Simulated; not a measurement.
# O2, r2SCAN: a self-consistent calculation at fixed positions

Program: an electronic-structure code (development build), plane waves with its own PAW datasets. The system is an isolated atom, molecule or cluster in a periodic box.

## Input

Lengths are in Å, energies in eV and positions fractional. Keys for the starting density, mixing and convergence are left out.

```yaml
crystal:
  lattice:
    - [10.017976, 0.0, 0.0]
    - [0.0, 10.234501, 0.0]
    - [0.0, 0.0, 9.90345]
  atoms:
    - { symbol: O, position: [0.46649242, 0.534800191, 0.465752659], spin: 1.0 }
    - { symbol: O, position: [0.53350758, 0.465199809, 0.534247341], spin: 1.0 }
kpoints:
  mp_grid: { grid: [1, 1, 1], shift: [0.0, 0.0, 0.0] }
magnetization:
  spin_polarized: true
scf:
  occupations: { method: gaussian, width: 0.0209 }
hamiltonian:
  pseudopotentials: { kind: paw }
  xc: r2scan
basis:
  ecutwfc: 500
```

## Result

- Free energy: -1131.9577 eV per cell, -565.9788 eV per atom (its zero depends on the PAW datasets)
- Energy extrapolated to zero smearing: -1131.9577 eV per cell
- Valence electrons: 12
- k-points at the start of the run: 1
- Spin: collinear
- Total spin moment of the cell: about 2.0 μB

Electrons near each atom are the smooth valence density's integral over a sphere (radii in Å: O 0.95). The spheres may overlap, only waves up to 11 Å⁻¹ are summed, and the values aren't ionic charges. The spin moments are the program's own, from other spheres that don't overlap.

| Atom | Electrons | Spin moment, μB |
|---|---|---|
| O 1 | 5.97 | 0.56 |
| O 2 | 5.97 | 0.56 |

Long-wave Fourier components of the smooth valence density, as its integral over the cell times exp(-iG·r), in electrons:

| h k l | d, Å | Re | Im |
|---|---|---|---|
| 0 1 0 | 10.235 | -11.3 | 0.00 |
| 1 0 0 | 10.018 | -11.3 | 0.00 |
| 0 0 1 | 9.903 | -11.3 | 0.00 |
| 1 1 0 | 7.159 | 11.2 | 0.00 |
| 1 -1 0 | 7.159 | 10.2 | 0.00 |
| 0 1 1 | 7.117 | 11.2 | 0.00 |
| 0 1 -1 | 7.117 | 10.2 | 0.00 |
| 1 0 1 | 7.043 | 10.2 | 0.00 |
| 1 0 -1 | 7.043 | 11.2 | 0.00 |
| 1 1 1 | 5.802 | -10.6 | 0.00 |
| 1 1 -1 | 5.802 | -10.6 | 0.00 |
| 1 -1 1 | 5.802 | -8.63 | 0.00 |
| 1 -1 -1 | 5.802 | -10.6 | 0.00 |
| 0 2 0 | 5.117 | 9.56 | 0.00 |

This state isn't known to be the ground state.
